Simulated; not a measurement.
# Ca2Ti2O6, PBE +U: a self-consistent calculation at fixed positions

Program: an electronic-structure code (development build), plane waves with its own PAW datasets. The cell matches entry 1011211 of the Crystallography Open Database, at 1.018 times its volume per atom.

## Input

Lengths are in Å, energies in eV and positions fractional. Keys for the starting density, mixing and convergence are left out.

```yaml
crystal:
  lattice:
    - [7.63456661, 0.0, 0.0]
    - [0.0, 3.8172833, 0.0]
    - [0.0, 0.0, 3.8172833]
  atoms:
    - { symbol: Ca, position: [0.0, 0.0, 0.0] }
    - { symbol: Ca, position: [0.5, 0.0, 0.0] }
    - { symbol: Ti, position: [0.25, 0.5, 0.5] }
    - { symbol: Ti, position: [0.75, 0.5, 0.5] }
    - { symbol: O, position: [0.25, 0.5, 0.0] }
    - { symbol: O, position: [0.75, 0.5, 0.0] }
    - { symbol: O, position: [0.0, 0.5, 0.5] }
    - { symbol: O, position: [0.5, 0.5, 0.5] }
    - { symbol: O, position: [0.25, 0.0, 0.5] }
    - { symbol: O, position: [0.75, 0.0, 0.5] }
kpoints:
  mp_grid: { grid: [3, 5, 5], shift: [0.0, 0.5, 0.5] }
magnetization:
  spin_polarized: true
scf:
  occupations: { method: methfessel_paxton, width: 0.0459 }
hamiltonian:
  pseudopotentials: { kind: paw }
  xc: pbe
  hubbard:
    projectors: all-electron-ortho-atomic
    sites: [{ species: Ti, l: d, u_eff: 2.76 }]
basis:
  ecutwfc: 420
```

## Result

- Free energy: -12048.5718 eV per cell, -1204.8572 eV per atom (its zero depends on the PAW datasets)
- Energy extrapolated to zero smearing: -12048.5718 eV per cell
- Valence electrons: 80
- k-points at the start of the run: 12
- Spin: collinear, with every site's spin moment under 0.01 μB

Electrons near each atom are the smooth valence density's integral over a sphere (radii in Å: Ca 1.40, Ti 1.40, O 0.95). The spheres may overlap, only waves up to 11 Å⁻¹ are summed, and the values aren't ionic charges.

| Atom | Electrons |
|---|---|
| Ca 1 | 8.38 |
| Ca 2 | 8.38 |
| Ti 3 | 12.46 |
| Ti 4 | 12.46 |
| O 5 | 5.79 |
| O 6 | 5.79 |
| O 7 | 5.79 |
| O 8 | 5.79 |
| O 9 | 5.79 |
| O 10 | 5.79 |

Long-wave Fourier components of the smooth valence density, as its integral over the cell times exp(-iG·r), in electrons:

| h k l | d, Å | Re | Im |
|---|---|---|---|
| 2 0 0 | 3.817 | -13.7 | 0.00 |
| 0 0 1 | 3.817 | -13.7 | 0.00 |
| 0 1 0 | 3.817 | -13.7 | 0.00 |
| 2 0 1 | 2.699 | 14.8 | 0.00 |
| 2 0 -1 | 2.699 | 14.8 | 0.00 |
| 2 1 0 | 2.699 | 14.8 | 0.00 |
| 2 -1 0 | 2.699 | 14.8 | 0.00 |
| 0 1 1 | 2.699 | 14.8 | 0.00 |
| 0 1 -1 | 2.699 | 14.8 | 0.00 |
| 2 1 1 | 2.204 | 18.3 | 0.00 |
| 2 1 -1 | 2.204 | 18.3 | 0.00 |
| 2 -1 1 | 2.204 | 18.3 | 0.00 |
| 2 -1 -1 | 2.204 | 18.3 | 0.00 |
| 4 0 0 | 1.909 | 32.7 | 0.00 |

This state isn't known to be the ground state.
